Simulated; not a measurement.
# Ag6I2S2, PBEsol: a self-consistent calculation at fixed positions

Program: an electronic-structure code (development build), plane waves with its own PAW datasets. The cell is strained, with displaced atoms. It was generated, and needn't be a real material.

## Input

Lengths are in Å, energies in eV and positions fractional. Keys for the starting density, mixing and convergence are left out.

```yaml
crystal:
  lattice:
    - [5.001577, 0.14194, -4.691681]
    - [0.052617, 4.874127, -0.089323]
    - [5.214054, -0.036706, 4.904157]
  atoms:
    - { symbol: Ag, position: [0.294142, 0.393718, 0.257725] }
    - { symbol: Ag, position: [0.75772, 0.396341, 0.732573] }
    - { symbol: Ag, position: [0.30671, 0.463689, 0.738116] }
    - { symbol: Ag, position: [0.808132, 0.474731, 0.212666] }
    - { symbol: Ag, position: [0.454165, 0.974188, 0.938979] }
    - { symbol: Ag, position: [0.950486, 0.019718, 0.457396] }
    - { symbol: I, position: [0.031729, 0.966197, 0.015306] }
    - { symbol: I, position: [0.474876, 0.996332, 0.528008] }
    - { symbol: S, position: [0.994395, 0.552353, 0.518763] }
    - { symbol: S, position: [0.506703, 0.507362, 0.017131] }
kpoints:
  mp_grid: { grid: [3, 4, 3], shift: [0.0, 0.5, 0.0] }
magnetization:
  spin_polarized: false
scf:
  occupations: { method: fermi_dirac }
  lower_state_search: "off"
hamiltonian:
  pseudopotentials: { kind: paw }
  xc: pbesol
basis:
  ecutwfc: 420
```

## Result

- Free energy: -61767.6197 eV per cell, -6176.7620 eV per atom (its zero depends on the PAW datasets)
- Energy extrapolated to zero smearing: -61767.6181 eV per cell
- Valence electrons: 160
- k-points at the start of the run: 18
- Spin: not polarised

Electrons near each atom are the smooth valence density's integral over a sphere (radii in Å: Ag 1.40, I 1.40, S 1.32). The spheres may overlap, only waves up to 11 Å⁻¹ are summed, and the values aren't ionic charges.

| Atom | Electrons |
|---|---|
| Ag 1 | 18.04 |
| Ag 2 | 18.04 |
| Ag 3 | 17.97 |
| Ag 4 | 17.91 |
| Ag 5 | 18.07 |
| Ag 6 | 18.03 |
| I 7 | 15.04 |
| I 8 | 15.06 |
| S 9 | 5.42 |
| S 10 | 5.52 |

Long-wave Fourier components of the smooth valence density, as its integral over the cell times exp(-iG·r), in electrons:

| h k l | d, Å | Re | Im |
|---|---|---|---|
| 0 0 1 | 7.144 | -0.45 | 3.52 |
| 1 0 0 | 6.840 | -3.97 | -4.00 |
| 1 0 1 | 5.103 | -8.00 | -24.7 |
| 0 1 0 | 4.871 | -6.60 | -20.3 |
| 1 0 -1 | 4.792 | -10.5 | 12.4 |
| 1 1 0 | 4.048 | 3.24 | -3.34 |
| 0 1 -1 | 4.048 | -0.95 | 4.11 |
| 0 1 1 | 4.001 | -1.90 | 8.76 |
| 1 -1 0 | 3.892 | 1.30 | -6.59 |
| 0 0 2 | 3.572 | -3.30 | -0.96 |
| 1 1 1 | 3.563 | 3.04 | -5.25 |
| 1 -1 1 | 3.485 | -1.41 | -29.8 |
| 1 1 -1 | 3.482 | 2.00 | -16.3 |
| 2 0 0 | 3.420 | 3.96 | 41.3 |

This state isn't known to be the ground state.
